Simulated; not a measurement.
# MoAuB4Lu2, r2SCAN: a self-consistent calculation at fixed positions

Program: an electronic-structure code (development build), plane waves with its own PAW datasets. The cell is a stack of two films. It was generated, and needn't be a real material.

## Input

Lengths are in Å, energies in eV and positions fractional. Keys for the starting density, mixing and convergence are left out.

```yaml
crystal:
  lattice:
    - [3.442708, -0.043033, 0.01546]
    - [-0.960933, 3.504691, -0.107715]
    - [0.041773, -0.281312, 9.538217]
  atoms:
    - { symbol: Mo, position: [0.542011, 0.525827, 0.239169] }
    - { symbol: Au, position: [0.864997, 0.187879, 0.078397] }
    - { symbol: B, position: [0.703293, 0.163946, 0.617337] }
    - { symbol: B, position: [0.216166, 0.157401, 0.917539] }
    - { symbol: B, position: [0.715314, 0.165913, 0.415646] }
    - { symbol: B, position: [0.209124, 0.1592, 0.724528] }
    - { symbol: Lu, position: [0.201819, 0.648335, 0.520085] }
    - { symbol: Lu, position: [0.700704, 0.661029, 0.820077] }
kpoints:
  mp_grid: { grid: [5, 5, 2], shift: [0.5, 0.0, 0.5] }
magnetization:
  spin_polarized: false
scf:
  occupations: { method: fermi_dirac }
  lower_state_search: "off"
hamiltonian:
  pseudopotentials: { kind: paw }
  xc: r2scan
basis:
  ecutwfc: 500
```

## Result

- Free energy: -48241.1530 eV per cell, -6030.1441 eV per atom (its zero depends on the PAW datasets)
- Energy extrapolated to zero smearing: -48241.0796 eV per cell
- Valence electrons: 95
- k-points at the start of the run: 25
- Spin: not polarised

Electrons near each atom are the smooth valence density's integral over a sphere (radii in Å: Mo 1.40, Au 1.40, B 1.15, Lu 1.40). The spheres may overlap, only waves up to 11 Å⁻¹ are summed, and the values aren't ionic charges.

| Atom | Electrons |
|---|---|
| Mo 1 | 12.51 |
| Au 2 | 18.30 |
| B 3 | 2.99 |
| B 4 | 3.10 |
| B 5 | 2.73 |
| B 6 | 3.03 |
| Lu 7 | 23.28 |
| Lu 8 | 23.30 |

Long-wave Fourier components of the smooth valence density, as its integral over the cell times exp(-iG·r), in electrons:

| h k l | d, Å | Re | Im |
|---|---|---|---|
| 0 0 1 | 9.525 | 0.76 | 7.60 |
| 0 0 2 | 4.763 | 5.12 | -2.41 |
| 0 1 0 | 3.488 | -21.1 | 14.3 |
| 0 1 -1 | 3.339 | 27.6 | -14.4 |
| 1 0 0 | 3.309 | 0.08 | 11.7 |
| 0 1 1 | 3.215 | -7.94 | -19.3 |
| 0 0 3 | 3.175 | -32.5 | -2.26 |
| 1 0 -1 | 3.133 | 4.66 | 28.5 |
| 1 0 1 | 3.118 | -4.81 | 28.6 |
| 0 1 -2 | 2.897 | 21.4 | 3.67 |
| 1 -1 0 | 2.821 | 2.59 | 10.3 |
| 0 1 2 | 2.738 | -9.88 | -9.25 |
| 1 -1 1 | 2.736 | 28.3 | 9.78 |
| 1 0 -2 | 2.727 | 26.1 | -11.2 |

This state isn't known to be the ground state.
